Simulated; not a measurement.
# S2Sb4, a composed functional: a self-consistent calculation at fixed positions

Program: an electronic-structure code (development build), plane waves with its own PAW datasets. The cell is a known structure type with other elements put in, at an estimated volume. It was generated, and needn't be a real material.

## Input

Lengths are in Å, energies in eV and positions fractional. Keys for the starting density, mixing and convergence are left out.

```yaml
crystal:
  lattice:
    - [6.175905, 0.0, 0.0]
    - [0.0, 6.926075, 0.0]
    - [0.0, 0.0, 3.298921]
  atoms:
    - { symbol: S, position: [0.0, 0.0, 0.0] }
    - { symbol: S, position: [0.5, 0.5, 0.5] }
    - { symbol: Sb, position: [0.1812, 0.359, 0.0] }
    - { symbol: Sb, position: [0.8188, 0.641, 0.0] }
    - { symbol: Sb, position: [0.6812, 0.141, 0.5] }
    - { symbol: Sb, position: [0.3188, 0.859, 0.5] }
kpoints:
  mp_grid: { grid: [3, 3, 6], shift: [0.0, 0.5, 0.5] }
magnetization:
  spin_polarized: false
scf:
  occupations: { method: gaussian, width: 0.0278 }
  lower_state_search: "off"
hamiltonian:
  pseudopotentials: { kind: paw }
  xc: { exchange: r2scan, correlation: pbe }
basis:
  ecutwfc: 500
```

## Result

- Free energy: -27804.3241 eV per cell, -4634.0540 eV per atom (its zero depends on the PAW datasets)
- Energy extrapolated to zero smearing: -27804.3232 eV per cell
- Valence electrons: 72
- k-points at the start of the run: 12
- Spin: not polarised

Electrons near each atom are the smooth valence density's integral over a sphere (radii in Å: S 1.32, Sb 1.40). The spheres may overlap, only waves up to 11 Å⁻¹ are summed, and the values aren't ionic charges.

| Atom | Electrons |
|---|---|
| S 1 | 5.40 |
| S 2 | 5.40 |
| Sb 3 | 12.96 |
| Sb 4 | 12.96 |
| Sb 5 | 12.96 |
| Sb 6 | 12.96 |

Long-wave Fourier components of the smooth valence density, as its integral over the cell times exp(-iG·r), in electrons:

| h k l | d, Å | Re | Im |
|---|---|---|---|
| 1 1 0 | 4.609 | -3.83 | 0.00 |
| 1 -1 0 | 4.609 | -3.83 | 0.00 |
| 0 2 0 | 3.463 | -1.40 | 0.00 |
| 2 0 0 | 3.088 | -17.9 | 0.00 |
| 1 2 0 | 3.021 | 31.6 | 0.00 |
| 1 -2 0 | 3.021 | -31.6 | 0.00 |
| 0 1 1 | 2.978 | -17.0 | 0.00 |
| 0 1 -1 | 2.978 | -17.0 | 0.00 |
| 1 0 1 | 2.910 | 19.3 | 0.00 |
| 1 0 -1 | 2.910 | 19.3 | 0.00 |
| 2 1 0 | 2.820 | -19.8 | 0.00 |
| 2 -1 0 | 2.820 | 19.8 | 0.00 |
| 1 1 1 | 2.683 | -22.5 | 0.00 |
| 1 1 -1 | 2.683 | -22.5 | 0.00 |

This state isn't known to be the ground state.
